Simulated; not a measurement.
# Co4V2Ga2, r2SCAN: a self-consistent calculation at fixed positions

Program: an electronic-structure code (development build), plane waves with its own PAW datasets. The cell is strained, with displaced atoms. It was generated, and needn't be a real material.

## Input

Lengths are in Å, energies in eV and positions fractional. Keys for the starting density, mixing and convergence are left out.

```yaml
crystal:
  lattice:
    - [-2.911837, 0.10087, 2.895529]
    - [2.852531, 0.057648, 2.836222]
    - [-0.043223, 5.767124, 0.158518]
  atoms:
    - { symbol: Co, position: [0.973207, 0.479123, 0.251008] }
    - { symbol: Co, position: [0.492652, 0.982845, 0.772848] }
    - { symbol: Co, position: [0.985785, 0.49017, 0.747643] }
    - { symbol: Co, position: [0.476691, 0.98478, 0.244191] }
    - { symbol: V, position: [0.001135, 0.97304, 0.524474] }
    - { symbol: V, position: [0.497894, 0.489354, 0.016751] }
    - { symbol: Ga, position: [0.994103, 0.040105, 0.009961] }
    - { symbol: Ga, position: [0.494447, 0.48824, 0.483189] }
kpoints:
  mp_grid: { grid: [5, 5, 3], shift: [0.5, 0.0, 0.0] }
magnetization:
  spin_polarized: false
scf:
  occupations: { method: gaussian, width: 0.0326 }
  lower_state_search: "off"
hamiltonian:
  pseudopotentials: { kind: paw }
  xc: r2scan
basis:
  ecutwfc: 500
```

## Result

- Free energy: -33941.4325 eV per cell, -4242.6791 eV per atom (its zero depends on the PAW datasets)
- Energy extrapolated to zero smearing: -33941.4280 eV per cell
- Valence electrons: 120
- k-points at the start of the run: 38
- Spin: not polarised

Electrons near each atom are the smooth valence density's integral over a sphere (radii in Å: Co 1.39, V 1.40, Ga 1.40). The spheres may overlap, only waves up to 11 Å⁻¹ are summed, and the values aren't ionic charges.

| Atom | Electrons |
|---|---|
| Co 1 | 17.10 |
| Co 2 | 17.00 |
| Co 3 | 17.04 |
| Co 4 | 17.09 |
| V 5 | 12.39 |
| V 6 | 12.55 |
| Ga 7 | 12.67 |
| Ga 8 | 12.57 |

Long-wave Fourier components of the smooth valence density, as the integral over the cell of the density times exp(-iG·r), in electrons:

| h k l | d, Å | Re | Im |
|---|---|---|---|
| 0 0 1 | 5.760 | 2.59 | -1.56 |
| 1 0 0 | 4.103 | -0.10 | 0.75 |
| 0 1 0 | 4.021 | -0.43 | -2.23 |
| 1 0 1 | 3.422 | -1.62 | 3.38 |
| 0 1 1 | 3.343 | 2.35 | -1.01 |
| 1 0 -1 | 3.266 | -0.87 | -2.39 |
| 0 1 -1 | 3.254 | 5.55 | -5.92 |
| 1 -1 0 | 2.881 | -16.1 | -0.34 |
| 0 0 2 | 2.880 | -15.9 | -1.01 |
| 1 1 0 | 2.862 | -14.8 | -9.42 |
| 1 1 1 | 2.621 | -4.71 | -5.14 |
| 1 -1 1 | 2.592 | -3.14 | 2.76 |
| 1 -1 -1 | 2.563 | -0.85 | 4.57 |
| 1 1 -1 | 2.509 | 1.03 | -2.02 |

This state isn't known to be the ground state. Spin polarisation was switched off, and a magnetic state may lie much lower.
